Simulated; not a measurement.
# Tm3Au3In3, PBEsol +U: a self-consistent calculation at fixed positions

Program: an electronic-structure code (development build), plane waves with its own PAW datasets. The cell is a known structure type with other elements put in, at an estimated volume. It was generated, and needn't be a real material.

## Input

Lengths are in Å, energies in eV and positions fractional. Keys for the starting density, mixing and convergence are left out.

```yaml
crystal:
  lattice:
    - [3.7536156, 6.50144876, 0.0]
    - [-3.7536156, 6.50144876, 0.0]
    - [0.0, 0.0, 4.15052931]
  atoms:
    - { symbol: Tm, position: [0.585, 0.415, 0.5] }
    - { symbol: Tm, position: [0.415, 0.0, 0.5] }
    - { symbol: Tm, position: [0.0, 0.585, 0.5] }
    - { symbol: Au, position: [0.0, 0.0, 0.5] }
    - { symbol: Au, position: [0.3333, 0.3334, 0.0] }
    - { symbol: Au, position: [0.6667, 0.6666, 0.0] }
    - { symbol: In, position: [0.245, 0.755, 0.0] }
    - { symbol: In, position: [0.755, 0.0, 0.0] }
    - { symbol: In, position: [0.0, 0.245, 0.0] }
kpoints:
  mp_grid: { grid: [3, 3, 4], shift: [0.0, 0.0, 0.5] }
magnetization:
  spin_polarized: false
scf:
  occupations: { method: fermi_dirac }
hamiltonian:
  pseudopotentials: { kind: paw }
  xc: pbesol
  hubbard:
    projectors: all-electron-ortho-atomic
    sites: [{ species: Tm, l: f, u_eff: 5.55 }]
basis:
  ecutwfc: 420
```

## Result

- Free energy: -93983.9012 eV per cell, -10442.6557 eV per atom (its zero depends on the PAW datasets)
- Energy extrapolated to zero smearing: -93983.6440 eV per cell
- Valence electrons: 165
- k-points at the start of the run: 8
- Spin: not polarised

Electrons near each atom are the smooth valence density's integral over a sphere (radii in Å: Tm 1.40, Au 1.40, In 1.40). The spheres may overlap, only waves up to 11 Å⁻¹ are summed, and the values aren't ionic charges.

| Atom | Electrons |
|---|---|
| Tm 1 | 20.82 |
| Tm 2 | 20.82 |
| Tm 3 | 20.82 |
| Au 4 | 18.09 |
| Au 5 | 17.95 |
| Au 6 | 17.95 |
| In 7 | 11.58 |
| In 8 | 11.57 |
| In 9 | 11.58 |

Eigenvalues of the Hubbard occupation matrices (for one spin):

- Tm 1 4f: 0.34 1.00 1.00 1.00 1.00 1.00 1.00
- Tm 2 4f: 0.34 1.00 1.00 1.00 1.00 1.00 1.00
- Tm 3 4f: 0.34 1.00 1.00 1.00 1.00 1.00 1.00

Long-wave Fourier components of the smooth valence density, as its integral over the cell times exp(-iG·r), in electrons:

| h k l | d, Å | Re | Im |
|---|---|---|---|
| 0 1 0 | 6.502 | -2.94 | 0.00 |
| 1 1 0 | 6.502 | -2.92 | 0.00 |
| 1 0 0 | 6.502 | -2.92 | 0.00 |
| 0 0 1 | 4.151 | -11.9 | 0.00 |
| 1 2 0 | 3.754 | 11.2 | -16.0 |
| 1 -1 0 | 3.754 | 11.2 | -16.0 |
| 2 1 0 | 3.754 | 11.2 | 16.0 |
| 0 1 1 | 3.498 | -5.06 | 0.00 |
| 0 1 -1 | 3.498 | -5.06 | 0.00 |
| 1 0 1 | 3.498 | -5.05 | 0.00 |
| 1 0 -1 | 3.498 | -5.05 | 0.00 |
| 1 1 1 | 3.498 | -5.05 | 0.00 |
| 1 1 -1 | 3.498 | -5.05 | 0.00 |
| 0 2 0 | 3.251 | 24.3 | 0.00 |

This state isn't known to be the ground state.
